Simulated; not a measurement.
# DyCo5, PBE: a self-consistent calculation at fixed positions

Program: an electronic-structure code (development build), plane waves with its own PAW datasets. The cell is a known structure type with other elements put in, then strained and with its atoms displaced. It was generated, and needn't be a real material.

## Input

Lengths are in Å, energies in eV and positions fractional. Keys for the starting density, mixing and convergence are left out.

```yaml
crystal:
  lattice:
    - [4.821288, -0.021244, 0.017071]
    - [-2.429042, 4.296926, 0.019885]
    - [0.013355, 0.025675, 3.746902]
  atoms:
    - { symbol: Dy, position: [0.992536, 0.010011, 0.03418] }
    - { symbol: Co, position: [0.503832, 0.976606, 0.525165] }
    - { symbol: Co, position: [0.488645, 0.479664, 0.522703] }
    - { symbol: Co, position: [0.980688, 0.480838, 0.519125] }
    - { symbol: Co, position: [0.328233, 0.662233, 0.958626] }
    - { symbol: Co, position: [0.684036, 0.343377, 0.989714] }
kpoints:
  mp_grid: { grid: [4, 4, 5], shift: [0.0, 0.0, 0.5] }
magnetization:
  spin_polarized: false
scf:
  occupations: { method: fermi_dirac }
  lower_state_search: "off"
hamiltonian:
  pseudopotentials: { kind: paw }
  xc: pbe
basis:
  ecutwfc: 420
```

## Result

- Free energy: -36231.6807 eV per cell, -6038.6134 eV per atom (its zero depends on the PAW datasets)
- Energy extrapolated to zero smearing: -36231.1556 eV per cell
- Valence electrons: 105
- k-points at the start of the run: 42
- Spin: not polarised

Electrons near each atom are the smooth valence density's integral over a sphere (radii in Å: Dy 1.40, Co 1.39). The spheres may overlap, only waves up to 11 Å⁻¹ are summed, and the values aren't ionic charges.

| Atom | Electrons |
|---|---|
| Dy 1 | 18.03 |
| Co 2 | 17.21 |
| Co 3 | 17.19 |
| Co 4 | 17.31 |
| Co 5 | 17.34 |
| Co 6 | 17.24 |

Long-wave Fourier components of the smooth valence density, as its integral over the cell times exp(-iG·r), in electrons:

| h k l | d, Å | Re | Im |
|---|---|---|---|
| 0 1 0 | 4.286 | -14.6 | -2.19 |
| 1 -1 0 | 4.218 | -14.0 | 3.65 |
| 1 0 0 | 4.186 | -11.7 | 2.29 |
| 0 0 1 | 3.747 | 0.28 | 7.22 |
| 0 1 1 | 2.840 | 8.93 | -5.59 |
| 1 0 1 | 2.810 | 15.4 | -6.16 |
| 0 1 -1 | 2.802 | 12.9 | 6.30 |
| 1 -1 -1 | 2.802 | 13.1 | 6.05 |
| 1 -1 1 | 2.801 | 9.09 | -6.31 |
| 1 0 -1 | 2.774 | 11.2 | 6.92 |
| 1 -2 0 | 2.467 | 22.4 | 6.01 |
| 1 1 0 | 2.449 | 21.8 | -3.29 |
| 2 -1 0 | 2.410 | 21.1 | -3.33 |
| 0 2 0 | 2.143 | 30.0 | 7.02 |

This state isn't known to be the ground state.
